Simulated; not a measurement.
# La3Be, a composed functional: a self-consistent calculation at fixed positions

Program: an electronic-structure code (development build), plane waves with its own PAW datasets. The cell is a known structure type with other elements put in, at an estimated volume. It was generated, and needn't be a real material.

## Input

Lengths are in Å, energies in eV and positions fractional. Keys for the starting density, mixing and convergence are left out.

```yaml
crystal:
  lattice:
    - [4.809178, 0.0, 0.0]
    - [0.0, 4.809178, 0.0]
    - [0.0, 0.0, 4.809178]
  atoms:
    - { symbol: La, position: [0.0, 0.5, 0.5] }
    - { symbol: La, position: [0.5, 0.0, 0.5] }
    - { symbol: La, position: [0.5, 0.5, 0.0] }
    - { symbol: Be, position: [0.0, 0.0, 0.0] }
kpoints:
  mp_grid: { grid: [4, 4, 4], shift: [0.5, 0.5, 0.5] }
magnetization:
  spin_polarized: false
scf:
  occupations: { method: fermi_dirac }
  lower_state_search: "off"
hamiltonian:
  pseudopotentials: { kind: paw }
  xc: { exchange: r2scan, correlation: pbe }
basis:
  ecutwfc: 500
```

## Result

- Free energy: -18884.4516 eV per cell, -4721.1129 eV per atom (its zero depends on the PAW datasets)
- Energy extrapolated to zero smearing: -18884.4011 eV per cell
- Valence electrons: 35
- k-points at the start of the run: 4
- Spin: not polarised

Electrons near each atom are the smooth valence density's integral over a sphere (radii in Å: La 1.40, Be 1.31). The spheres may overlap, only waves up to 11 Å⁻¹ are summed, and the values aren't ionic charges.

| Atom | Electrons |
|---|---|
| La 1 | 8.36 |
| La 2 | 8.36 |
| La 3 | 8.36 |
| Be 4 | 1.45 |

Long-wave Fourier components of the smooth valence density, as its integral over the cell times exp(-iG·r), in electrons:

| h k l | d, Å | Re | Im |
|---|---|---|---|
| 0 0 1 | 4.809 | -5.79 | 0.00 |
| 0 1 0 | 4.809 | -5.79 | 0.00 |
| 1 0 0 | 4.809 | -5.79 | 0.00 |
| 0 1 1 | 3.401 | -3.97 | 0.00 |
| 0 1 -1 | 3.401 | -3.97 | 0.00 |
| 1 0 1 | 3.401 | -3.97 | 0.00 |
| 1 0 -1 | 3.401 | -3.97 | 0.00 |
| 1 1 0 | 3.401 | -3.97 | 0.00 |
| 1 -1 0 | 3.401 | -3.97 | 0.00 |
| 1 1 1 | 2.777 | 10.6 | 0.00 |
| 1 1 -1 | 2.777 | 10.6 | 0.00 |
| 1 -1 1 | 2.777 | 10.6 | 0.00 |
| 1 -1 -1 | 2.777 | 10.6 | 0.00 |
| 0 0 2 | 2.405 | 7.52 | 0.00 |

This state isn't known to be the ground state.
